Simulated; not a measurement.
# BaO2, r2SCAN with spin-orbit coupling: a self-consistent calculation at fixed positions

Program: an electronic-structure code (development build), plane waves with its own PAW datasets. The cell is strained, with displaced atoms. It was generated, and needn't be a real material.

## Input

Lengths are in Å, energies in eV and positions fractional. Keys for the starting density, mixing and convergence are left out.

```yaml
crystal:
  lattice:
    - [-0.048211, 3.887498, 0.053966]
    - [3.797596, -0.048211, 0.049368]
    - [1.830514, 1.87135, -3.214017]
  atoms:
    - { symbol: Ba, position: [0.995667, 0.003302, 0.001102] }
    - { symbol: O, position: [0.608656, 0.604474, 0.782462] }
    - { symbol: O, position: [0.390055, 0.389896, 0.219842] }
kpoints:
  mp_grid: { grid: [5, 5, 6], shift: [0.5, 0.5, 0.0] }
magnetization:
  noncollinear: true
  spin_orbit: true
scf:
  occupations: { method: fermi_dirac }
hamiltonian:
  pseudopotentials: { kind: paw_fr }
  xc: r2scan
basis:
  ecutwfc: 500
```

## Result

- Free energy: -7089.1145 eV per cell, -2363.0382 eV per atom (its zero depends on the PAW datasets)
- Energy extrapolated to zero smearing: -7089.1145 eV per cell
- Valence electrons: 22
- k-points at the start of the run: 76
- Spin: spinor wavefunctions, with every site's spin moment under 0.01 μB

Electrons near each atom are the smooth valence density's integral over a sphere (radii in Å: Ba 1.40, O 0.95). The spheres may overlap, only waves up to 11 Å⁻¹ are summed, and the values aren't ionic charges.

| Atom | Electrons |
|---|---|
| Ba 1 | 7.41 |
| O 2 | 5.77 |
| O 3 | 5.77 |

Long-wave Fourier components of the smooth valence density, as the integral over the cell of the density times exp(-iG·r), in electrons:

| h k l | d, Å | Re | Im |
|---|---|---|---|
| 1 0 0 | 3.382 | -3.12 | 0.09 |
| 0 1 0 | 3.321 | -3.23 | -0.22 |
| 1 0 1 | 3.297 | -3.17 | 0.11 |
| 0 0 1 | 3.264 | 5.53 | -0.04 |
| 0 1 1 | 3.243 | -3.12 | -0.18 |
| 1 -1 0 | 2.751 | 11.2 | 0.03 |
| 1 1 1 | 2.681 | 10.8 | 0.12 |
| 1 1 0 | 2.113 | 2.47 | 0.03 |
| 1 -1 -1 | 2.104 | 2.28 | 0.06 |
| 1 -1 1 | 2.102 | 2.44 | 0.03 |
| 1 1 2 | 2.033 | 2.05 | 0.00 |
| 2 0 1 | 1.943 | 6.22 | 0.04 |
| 1 0 -1 | 1.923 | 3.82 | 0.06 |
| 0 1 -1 | 1.910 | 3.68 | 0.06 |

This state isn't known to be the ground state.
